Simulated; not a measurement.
# CsKF6YRb, a composed functional: a self-consistent calculation at fixed positions

Program: an electronic-structure code (development build), plane waves with its own PAW datasets. The cell is a crystal's, with a point defect. It was generated, and needn't be a real material.

## Input

Lengths are in Å, energies in eV and positions fractional. Keys for the starting density, mixing and convergence are left out.

```yaml
crystal:
  lattice:
    - [0.033042, 4.742311, 4.757485]
    - [4.833246, 0.003501, 4.787026]
    - [4.843221, 4.781827, -0.006474]
  atoms:
    - { symbol: Cs, position: [0.252295, 0.257641, 0.24854] }
    - { symbol: K, position: [0.744586, 0.747578, 0.74686] }
    - { symbol: F, position: [0.789844, 0.22641, 0.208934] }
    - { symbol: F, position: [0.218695, 0.780614, 0.220489] }
    - { symbol: F, position: [0.22844, 0.776081, 0.768255] }
    - { symbol: F, position: [0.786243, 0.203631, 0.787744] }
    - { symbol: F, position: [0.219883, 0.219554, 0.778002] }
    - { symbol: F, position: [0.764253, 0.792339, 0.220736] }
    - { symbol: "Y", position: [0.993267, 0.995734, 0.005129] }
    - { symbol: Rb, position: [0.490217, 0.499913, 0.507968] }
kpoints:
  mp_grid: { grid: [2, 2, 2], shift: [0, 0, 0] }
magnetization:
  spin_polarized: false
scf:
  occupations: { method: fermi_dirac, width: 0.1225 }
hamiltonian:
  pseudopotentials: { kind: paw }
  xc: { exchange: pbe, correlation: pbe, exx: { coeff: 0.058 } }
basis:
  ecutwfc: 420
```

## Result

The hybrid ran on the mesh above. Its free energy and density were then corrected to a 4×3×3 mesh, by adding the change that a PBE run showed between the two meshes.

- Free energy: -19192.6254 eV per cell, -1919.2625 eV per atom (its zero depends on the PAW datasets)
- Valence electrons: 80
- k-points at the start of the run: 8
- Spin: not polarised

Electrons near each atom are the smooth valence density's integral over a sphere (radii in Å: Cs 1.40, K 1.40, F 0.96, Y 1.40, Rb 1.40). The spheres may overlap, only waves up to 11 Å⁻¹ are summed, and the values aren't ionic charges.

| Atom | Electrons |
|---|---|
| Cs 1 | 6.68 |
| K 2 | 7.76 |
| F 3 | 6.73 |
| F 4 | 6.74 |
| F 5 | 6.72 |
| F 6 | 6.75 |
| F 7 | 6.73 |
| F 8 | 6.74 |
| Y 9 | 9.39 |
| Rb 10 | 7.52 |

Long-wave Fourier components of the smooth valence density, as its integral over the cell times exp(-iG·r), in electrons:

| h k l | d, Å | Re | Im |
|---|---|---|---|
| 0 0 1 | 5.548 | 9.02 | 1.12 |
| 1 1 1 | 5.537 | 9.14 | -0.63 |
| 0 1 0 | 5.532 | 9.33 | 1.17 |
| 1 0 0 | 5.487 | 8.30 | 0.71 |
| 0 1 1 | 4.822 | 15.6 | -1.29 |
| 1 1 0 | 4.775 | 15.7 | 0.36 |
| 1 0 1 | 4.760 | 16.0 | 1.20 |
| 1 1 2 | 3.403 | 9.93 | -0.27 |
| 1 2 1 | 3.401 | 9.82 | 1.47 |
| 1 0 -1 | 3.385 | 9.77 | 1.99 |
| 0 1 -1 | 3.384 | 10.4 | -0.94 |
| 1 -1 0 | 3.372 | 10.1 | 2.88 |
| 2 1 1 | 3.359 | 9.63 | -0.14 |
| 1 2 2 | 2.911 | -0.62 | 2.04 |

This state isn't known to be the ground state.
